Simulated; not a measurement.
# Dy2Mn4, PBE +U: a self-consistent calculation at fixed positions

Program: an electronic-structure code (development build), plane waves with its own PAW datasets. The cell is a known structure type with other elements put in, at an estimated volume. It was generated, and needn't be a real material.

## Input

Lengths are in Å, energies in eV and positions fractional. Keys for the starting density, mixing and convergence are left out.

```yaml
crystal:
  lattice:
    - [0.0, 3.70524557, 3.70524557]
    - [3.70524557, 0.0, 3.70524557]
    - [3.70524557, 3.70524557, 0.0]
  atoms:
    - { symbol: Dy, position: [0.0, 0.0, 0.0], spin: 5.0 }
    - { symbol: Dy, position: [0.25, 0.25, 0.25], spin: 5.0 }
    - { symbol: Mn, position: [0.625, 0.625, 0.625], spin: 4.5 }
    - { symbol: Mn, position: [0.125, 0.625, 0.625], spin: 4.5 }
    - { symbol: Mn, position: [0.625, 0.625, 0.125], spin: 4.5 }
    - { symbol: Mn, position: [0.625, 0.125, 0.625], spin: 4.5 }
kpoints:
  mp_grid: { grid: [4, 4, 4], shift: [0.0, 0.0, 0.0] }
magnetization:
  spin_polarized: true
scf:
  occupations: { method: fermi_dirac }
hamiltonian:
  pseudopotentials: { kind: paw }
  xc: pbe
  hubbard:
    projectors: all-electron-ortho-atomic
    sites: [{ species: Mn, l: d, u: 4.38, j: 0.57 }]
basis:
  ecutwfc: 420
```

## Result

- Free energy: -36797.0756 eV per cell, -6132.8459 eV per atom (its zero depends on the PAW datasets)
- Energy extrapolated to zero smearing: -36796.8995 eV per cell
- Valence electrons: 100
- k-points at the start of the run: 36 (the crystal's symmetry wasn't imposed)
- Spin: collinear
- Total spin moment of the cell: about 9.6 μB

Electrons near each atom are the smooth valence density's integral over a sphere (radii in Å: Dy 1.40, Mn 1.40). The spheres may overlap, only waves up to 11 Å⁻¹ are summed, and the values aren't ionic charges. The spin moments are the program's own, from other spheres that don't overlap.

| Atom | Electrons | Spin moment, μB |
|---|---|---|
| Dy 1 | 18.06 | 4.76 |
| Dy 2 | 18.06 | 4.76 |
| Mn 3 | 14.48 | -3.87 |
| Mn 4 | 14.48 | -3.88 |
| Mn 5 | 14.48 | 3.88 |
| Mn 6 | 14.48 | 3.88 |

Long-wave Fourier components of the smooth valence density, as its integral over the cell times exp(-iG·r), in electrons:

| h k l | d, Å | Re | Im |
|---|---|---|---|
| 0 0 1 | 4.278 | -1.91 | 1.91 |
| 0 1 0 | 4.278 | -1.91 | 1.91 |
| 1 0 0 | 4.278 | -1.91 | 1.91 |
| 1 1 1 | 4.278 | -1.90 | -1.90 |
| 0 1 -1 | 2.620 | 22.6 | 0.00 |
| 1 0 -1 | 2.620 | 22.5 | 0.00 |
| 1 1 2 | 2.620 | 22.6 | 0.00 |
| 1 2 1 | 2.620 | 22.6 | 0.00 |
| 1 -1 0 | 2.620 | 22.5 | 0.00 |
| 2 1 1 | 2.620 | 22.6 | 0.00 |
| 0 1 2 | 2.234 | 21.5 | 21.5 |
| 0 2 1 | 2.234 | 21.5 | 21.5 |
| 1 0 2 | 2.234 | 21.4 | 21.4 |
| 1 1 -1 | 2.234 | 21.5 | -21.5 |

This state isn't known to be the ground state. An open f shell has many self-consistent states, and a run often ends in a higher one.
